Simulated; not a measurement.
# Lu4Co4Li4, r2SCAN: a self-consistent calculation at fixed positions

Program: an electronic-structure code (development build), plane waves with its own PAW datasets. The cell is a known structure type with other elements put in, at an estimated volume. It was generated, and needn't be a real material.

## Input

Lengths are in Å, energies in eV and positions fractional. Keys for the starting density, mixing and convergence are left out.

```yaml
crystal:
  lattice:
    - [6.579794, 0.0, 0.0]
    - [0.0, 3.822455, 0.0]
    - [0.0, 0.0, 7.562904]
  atoms:
    - { symbol: Lu, position: [0.02488, 0.25, 0.67835] }
    - { symbol: Lu, position: [0.47512, 0.75, 0.17835] }
    - { symbol: Lu, position: [0.52488, 0.25, 0.82165] }
    - { symbol: Lu, position: [0.97512, 0.75, 0.32165] }
    - { symbol: Co, position: [0.2742, 0.25, 0.3765] }
    - { symbol: Co, position: [0.2258, 0.75, 0.8765] }
    - { symbol: Co, position: [0.7742, 0.25, 0.1235] }
    - { symbol: Co, position: [0.7258, 0.75, 0.6235] }
    - { symbol: Li, position: [0.1378, 0.25, 0.0572] }
    - { symbol: Li, position: [0.3622, 0.75, 0.5572] }
    - { symbol: Li, position: [0.6378, 0.25, 0.4428] }
    - { symbol: Li, position: [0.8622, 0.75, 0.9428] }
kpoints:
  mp_grid: { grid: [3, 5, 3], shift: [0.5, 0.0, 0.5] }
magnetization:
  spin_polarized: false
scf:
  occupations: { method: fermi_dirac }
  lower_state_search: "off"
hamiltonian:
  pseudopotentials: { kind: paw }
  xc: r2scan
basis:
  ecutwfc: 500
```

## Result

- Free energy: -80319.1117 eV per cell, -6693.2593 eV per atom (its zero depends on the PAW datasets)
- Energy extrapolated to zero smearing: -80318.9840 eV per cell
- Valence electrons: 180
- k-points at the start of the run: 12
- Spin: not polarised

Electrons near each atom are the smooth valence density's integral over a sphere (radii in Å: Lu 1.40, Co 1.39, Li 1.40). The spheres may overlap, only waves up to 11 Å⁻¹ are summed, and the values aren't ionic charges.

| Atom | Electrons |
|---|---|
| Lu 1 | 22.99 |
| Lu 2 | 22.99 |
| Lu 3 | 22.99 |
| Lu 4 | 22.99 |
| Co 5 | 16.68 |
| Co 6 | 16.68 |
| Co 7 | 16.68 |
| Co 8 | 16.68 |
| Li 9 | 3.20 |
| Li 10 | 3.20 |
| Li 11 | 3.20 |
| Li 12 | 3.20 |

Long-wave Fourier components of the smooth valence density, as its integral over the cell times exp(-iG·r), in electrons:

| h k l | d, Å | Re | Im |
|---|---|---|---|
| 1 0 1 | 4.964 | -24.2 | 0.00 |
| 1 0 -1 | 4.964 | -24.2 | 0.00 |
| 0 0 2 | 3.781 | -40.5 | 0.00 |
| 0 1 1 | 3.412 | 25.7 | 0.00 |
| 0 1 -1 | 3.412 | -25.7 | 0.00 |
| 2 0 0 | 3.290 | 16.9 | 0.00 |
| 1 0 2 | 3.279 | 39.5 | 0.00 |
| 1 0 -2 | 3.279 | -39.5 | 0.00 |
| 1 1 1 | 3.029 | 35.1 | 0.00 |
| 1 1 -1 | 3.029 | 35.1 | 0.00 |
| 1 -1 1 | 3.029 | -35.1 | 0.00 |
| 1 -1 -1 | 3.029 | -35.1 | 0.00 |
| 2 0 1 | 3.017 | 27.0 | 0.00 |
| 2 0 -1 | 3.017 | -27.0 | 0.00 |

This state isn't known to be the ground state.
